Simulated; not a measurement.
# Te2Au2Sr2, r2SCAN: a self-consistent calculation at fixed positions

Program: an electronic-structure code (development build), plane waves with its own PAW datasets. The cell is a known structure type with other elements put in, then strained and with its atoms displaced. It was generated, and needn't be a real material.

## Input

Lengths are in Å, energies in eV and positions fractional. Keys for the starting density, mixing and convergence are left out.

```yaml
crystal:
  lattice:
    - [4.695225, 0.022372, -0.017316]
    - [-2.328238, 4.028513, 0.015989]
    - [-0.032164, 0.015724, 8.637023]
  atoms:
    - { symbol: Te, position: [0.278758, 0.602093, 0.777129] }
    - { symbol: Te, position: [0.658929, 0.310522, 0.27507] }
    - { symbol: Au, position: [0.367153, 0.694262, 0.230061] }
    - { symbol: Au, position: [0.737039, 0.348848, 0.748242] }
    - { symbol: Sr, position: [0.9477, 0.029901, 0.010258] }
    - { symbol: Sr, position: [0.02221, 0.00176, 0.533737] }
kpoints:
  mp_grid: { grid: [5, 5, 2], shift: [0.0, 0.0, 0.5] }
magnetization:
  spin_polarized: false
scf:
  occupations: { method: fermi_dirac }
  lower_state_search: "off"
hamiltonian:
  pseudopotentials: { kind: paw }
  xc: r2scan
basis:
  ecutwfc: 500
```

## Result

- Free energy: -47430.2757 eV per cell, -7905.0460 eV per atom (its zero depends on the PAW datasets)
- Energy extrapolated to zero smearing: -47430.2057 eV per cell
- Valence electrons: 90
- k-points at the start of the run: 25
- Spin: not polarised

Electrons near each atom are the smooth valence density's integral over a sphere (radii in Å: Te 1.40, Au 1.40, Sr 1.40). The spheres may overlap, only waves up to 11 Å⁻¹ are summed, and the values aren't ionic charges.

| Atom | Electrons |
|---|---|
| Te 1 | 14.55 |
| Te 2 | 14.25 |
| Au 3 | 18.00 |
| Au 4 | 18.24 |
| Sr 5 | 8.08 |
| Sr 6 | 8.04 |

Long-wave Fourier components of the smooth valence density, as its integral over the cell times exp(-iG·r), in electrons:

| h k l | d, Å | Re | Im |
|---|---|---|---|
| 0 0 1 | 8.637 | 2.42 | 1.39 |
| 0 0 2 | 4.318 | -39.9 | 0.15 |
| 1 0 0 | 4.076 | -7.39 | 3.15 |
| 1 -1 0 | 4.043 | -18.3 | 6.72 |
| 0 1 0 | 4.040 | -14.8 | -3.26 |
| 1 0 -1 | 3.693 | 2.95 | -15.0 |
| 1 0 1 | 3.680 | -4.28 | 10.7 |
| 1 -1 -1 | 3.673 | -3.70 | 10.0 |
| 0 1 1 | 3.664 | 5.95 | -3.61 |
| 0 1 -1 | 3.654 | -8.59 | 10.6 |
| 1 -1 1 | 3.650 | 1.56 | 6.49 |
| 1 0 -2 | 2.971 | 24.5 | 1.38 |
| 1 -1 -2 | 2.963 | 29.1 | 2.41 |
| 1 0 2 | 2.958 | 21.7 | -3.71 |

This state isn't known to be the ground state.
